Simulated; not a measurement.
# Ga3Mg3La3, r2SCAN: a self-consistent calculation at fixed positions

Program: an electronic-structure code (development build), plane waves with its own PAW datasets. The cell is disordered. It was generated, and needn't be a real material.

## Input

Lengths are in Å, energies in eV and positions fractional. Keys for the starting density, mixing and convergence are left out.

```yaml
crystal:
  lattice:
    - [6.609157, 0.007782, 0.35114]
    - [0.484984, 4.941225, -1.567785]
    - [-0.264371, 0.309121, 7.322883]
  atoms:
    - { symbol: Ga, position: [0.671826, 0.205567, 0.244293] }
    - { symbol: Ga, position: [0.670267, 0.167926, 0.601642] }
    - { symbol: Ga, position: [0.894337, 0.045269, 0.851754] }
    - { symbol: Mg, position: [0.429509, 0.097598, 0.877237] }
    - { symbol: Mg, position: [0.102147, 0.380001, 0.103251] }
    - { symbol: Mg, position: [0.746195, 0.637222, 0.515343] }
    - { symbol: La, position: [0.282257, 0.546418, 0.64732] }
    - { symbol: La, position: [0.06924, 0.969578, 0.370103] }
    - { symbol: La, position: [0.655542, 0.624385, 0.016755] }
kpoints:
  mp_grid: { grid: [3, 4, 3], shift: [0.5, 0.0, 0.0] }
magnetization:
  spin_polarized: false
scf:
  occupations: { method: fermi_dirac }
  lower_state_search: "off"
hamiltonian:
  pseudopotentials: { kind: paw }
  xc: r2scan
basis:
  ecutwfc: 500
```

## Result

- Free energy: -35944.4067 eV per cell, -3993.8230 eV per atom (its zero depends on the PAW datasets)
- Energy extrapolated to zero smearing: -35944.2844 eV per cell
- Valence electrons: 102
- k-points at the start of the run: 19
- Spin: not polarised

Electrons near each atom are the smooth valence density's integral over a sphere (radii in Å: Ga 1.40, Mg 1.40, La 1.40). The spheres may overlap, only waves up to 11 Å⁻¹ are summed, and the values aren't ionic charges.

| Atom | Electrons |
|---|---|
| Ga 1 | 12.04 |
| Ga 2 | 12.20 |
| Ga 3 | 12.00 |
| Mg 4 | 9.05 |
| Mg 5 | 8.95 |
| Mg 6 | 9.02 |
| La 7 | 8.23 |
| La 8 | 8.25 |
| La 9 | 8.25 |

Long-wave Fourier components of the smooth valence density, as its integral over the cell times exp(-iG·r), in electrons:

| h k l | d, Å | Re | Im |
|---|---|---|---|
| 0 0 1 | 7.069 | 0.17 | 6.31 |
| 1 0 0 | 6.593 | -1.86 | 23.2 |
| 0 1 0 | 5.003 | 9.55 | -19.4 |
| 1 0 1 | 4.918 | 3.13 | -12.3 |
| 1 0 -1 | 4.730 | 0.88 | -0.84 |
| 0 1 -1 | 4.719 | 5.22 | -13.1 |
| 1 1 0 | 4.161 | 8.76 | 13.4 |
| 1 1 -1 | 3.941 | -3.21 | -7.37 |
| 1 -1 0 | 3.831 | -3.84 | 3.43 |
| 1 -1 1 | 3.742 | -1.66 | 11.9 |
| 0 1 1 | 3.651 | -0.33 | 1.86 |
| 0 0 2 | 3.534 | 3.06 | -2.68 |
| 0 1 -2 | 3.335 | -7.59 | -11.3 |
| 1 1 1 | 3.312 | -15.6 | -4.46 |

This state isn't known to be the ground state.
